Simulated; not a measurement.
# CoSc3C4, r2SCAN: a self-consistent calculation at fixed positions

Program: an electronic-structure code (development build), plane waves with its own PAW datasets. The cell is strained, with displaced atoms. It was generated, and needn't be a real material.

## Input

Lengths are in Å, energies in eV and positions fractional. Keys for the starting density, mixing and convergence are left out.

```yaml
crystal:
  lattice:
    - [0.007894, 4.316836, 0.032509]
    - [3.410147, 0.006132, 0.039226]
    - [1.639751, 2.116891, -6.059823]
  atoms:
    - { symbol: Co, position: [0.986914, 0.524689, 0.988388] }
    - { symbol: Sc, position: [0.494936, 0.996139, 0.998915] }
    - { symbol: Sc, position: [0.796292, 0.853634, 0.373211] }
    - { symbol: Sc, position: [0.18808, 0.204295, 0.618409] }
    - { symbol: C, position: [0.460126, 0.626812, 0.74377] }
    - { symbol: C, position: [0.788322, 0.627053, 0.758364] }
    - { symbol: C, position: [0.539975, 0.370988, 0.238667] }
    - { symbol: C, position: [0.200982, 0.378346, 0.246175] }
kpoints:
  mp_grid: { grid: [5, 5, 3], shift: [0.0, 0.5, 0.0] }
magnetization:
  spin_polarized: false
scf:
  occupations: { method: fermi_dirac }
  lower_state_search: "off"
hamiltonian:
  pseudopotentials: { kind: paw }
  xc: r2scan
basis:
  ecutwfc: 500
```

## Result

- Free energy: -12564.1142 eV per cell, -1570.5143 eV per atom (its zero depends on the PAW datasets)
- Energy extrapolated to zero smearing: -12564.0755 eV per cell
- Valence electrons: 66
- k-points at the start of the run: 38
- Spin: not polarised

Electrons near each atom are the smooth valence density's integral over a sphere (radii in Å: Co 1.39, Sc 1.40, C 1.06). The spheres may overlap, only waves up to 11 Å⁻¹ are summed, and the values aren't ionic charges.

| Atom | Electrons |
|---|---|
| Co 1 | 17.30 |
| Sc 2 | 9.96 |
| Sc 3 | 9.82 |
| Sc 4 | 9.80 |
| C 5 | 4.13 |
| C 6 | 4.18 |
| C 7 | 4.17 |
| C 8 | 4.11 |

Long-wave Fourier components of the smooth valence density, as its integral over the cell times exp(-iG·r), in electrons:

| h k l | d, Å | Re | Im |
|---|---|---|---|
| 0 0 1 | 6.094 | 12.0 | 0.84 |
| 1 0 0 | 4.088 | 7.54 | 1.24 |
| 1 0 1 | 4.050 | 8.61 | 2.38 |
| 0 1 0 | 3.303 | -7.40 | 1.12 |
| 0 1 1 | 3.264 | -9.86 | 0.53 |
| 0 0 2 | 3.047 | 9.83 | 1.58 |
| 1 0 -1 | 2.981 | -1.76 | 0.01 |
| 1 0 2 | 2.937 | -2.77 | 1.89 |
| 1 1 1 | 2.680 | -1.99 | -1.46 |
| 1 -1 0 | 2.671 | -2.09 | -0.16 |
| 0 1 -1 | 2.642 | -10.3 | 4.85 |
| 0 1 2 | 2.583 | -10.2 | 1.81 |
| 1 1 0 | 2.478 | -23.8 | 1.46 |
| 1 -1 1 | 2.454 | -22.1 | -5.17 |

This state isn't known to be the ground state.
